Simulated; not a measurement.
# Ba2Yb2F12, PBE: a self-consistent calculation at fixed positions

Program: an electronic-structure code (development build), plane waves with its own PAW datasets. The cell is a known structure type with other elements put in, then strained and with its atoms displaced. It was generated, and needn't be a real material.

## Input

Lengths are in Å, energies in eV and positions fractional. Keys for the starting density, mixing and convergence are left out.

```yaml
crystal:
  lattice:
    - [3.718959, 5.602225, -0.100079]
    - [3.812234, -5.665102, -0.03977]
    - [0.099528, 0.028933, -5.361074]
  atoms:
    - { symbol: Ba, position: [0.251823, 0.747151, 0.555896] }
    - { symbol: Ba, position: [0.749231, 0.214204, 0.435927] }
    - { symbol: Yb, position: [0.251261, 0.243923, 0.999881] }
    - { symbol: Yb, position: [0.777974, 0.761906, 0.015102] }
    - { symbol: F, position: [0.433103, 0.585247, 0.818832] }
    - { symbol: F, position: [0.062051, 0.941404, 0.817348] }
    - { symbol: F, position: [0.579205, 0.449194, 0.148759] }
    - { symbol: F, position: [0.926124, 0.061161, 0.163208] }
    - { symbol: F, position: [0.688075, 0.918943, 0.713248] }
    - { symbol: F, position: [0.831282, 0.586274, 0.741964] }
    - { symbol: F, position: [0.938538, 0.669438, 0.252353] }
    - { symbol: F, position: [0.535046, 0.800581, 0.281699] }
    - { symbol: F, position: [0.311263, 0.064174, 0.245348] }
    - { symbol: F, position: [0.182105, 0.439655, 0.233698] }
    - { symbol: F, position: [0.069358, 0.320162, 0.755079] }
    - { symbol: F, position: [0.456684, 0.18618, 0.749439] }
kpoints:
  mp_grid: { grid: [3, 3, 4], shift: [0.5, 0.5, 0.5] }
magnetization:
  spin_polarized: false
scf:
  occupations: { method: fermi_dirac }
  lower_state_search: "off"
hamiltonian:
  pseudopotentials: { kind: paw }
  xc: pbe
basis:
  ecutwfc: 420
```

## Result

- Free energy: -49205.2411 eV per cell, -3075.3276 eV per atom (its zero depends on the PAW datasets)
- Energy extrapolated to zero smearing: -49204.7895 eV per cell
- Valence electrons: 152
- k-points at the start of the run: 18
- Spin: not polarised

Electrons near each atom are the smooth valence density's integral over a sphere (radii in Å: Ba 1.40, Yb 1.40, F 0.96). The spheres may overlap, only waves up to 11 Å⁻¹ are summed, and the values aren't ionic charges.

| Atom | Electrons |
|---|---|
| Ba 1 | 7.46 |
| Ba 2 | 7.43 |
| Yb 3 | 22.60 |
| Yb 4 | 22.58 |
| F 5 | 6.66 |
| F 6 | 6.77 |
| F 7 | 6.71 |
| F 8 | 6.81 |
| F 9 | 6.69 |
| F 10 | 6.70 |
| F 11 | 6.75 |
| F 12 | 6.72 |
| F 13 | 6.75 |
| F 14 | 6.72 |
| F 15 | 6.71 |
| F 16 | 6.72 |

Long-wave Fourier components of the smooth valence density, as its integral over the cell times exp(-iG·r), in electrons:

| h k l | d, Å | Re | Im |
|---|---|---|---|
| 0 1 0 | 6.308 | 2.88 | 3.00 |
| 1 0 0 | 6.210 | 3.85 | -0.35 |
| 1 -1 0 | 5.633 | 43.7 | -0.31 |
| 0 0 1 | 5.358 | 38.9 | -1.20 |
| 0 1 1 | 4.135 | 0.00 | -2.58 |
| 1 0 1 | 4.133 | 5.30 | -2.03 |
| 0 1 -1 | 4.034 | -2.25 | -3.57 |
| 1 0 -1 | 3.985 | 4.32 | -1.59 |
| 1 -1 1 | 3.904 | 53.8 | -4.83 |
| 1 -1 -1 | 3.861 | 53.6 | -5.73 |
| 1 1 0 | 3.763 | -37.1 | 3.83 |
| 1 -2 0 | 3.383 | 2.06 | -0.83 |
| 2 -1 0 | 3.338 | 6.05 | -0.08 |
| 0 2 0 | 3.154 | -26.4 | -3.77 |

This state isn't known to be the ground state.
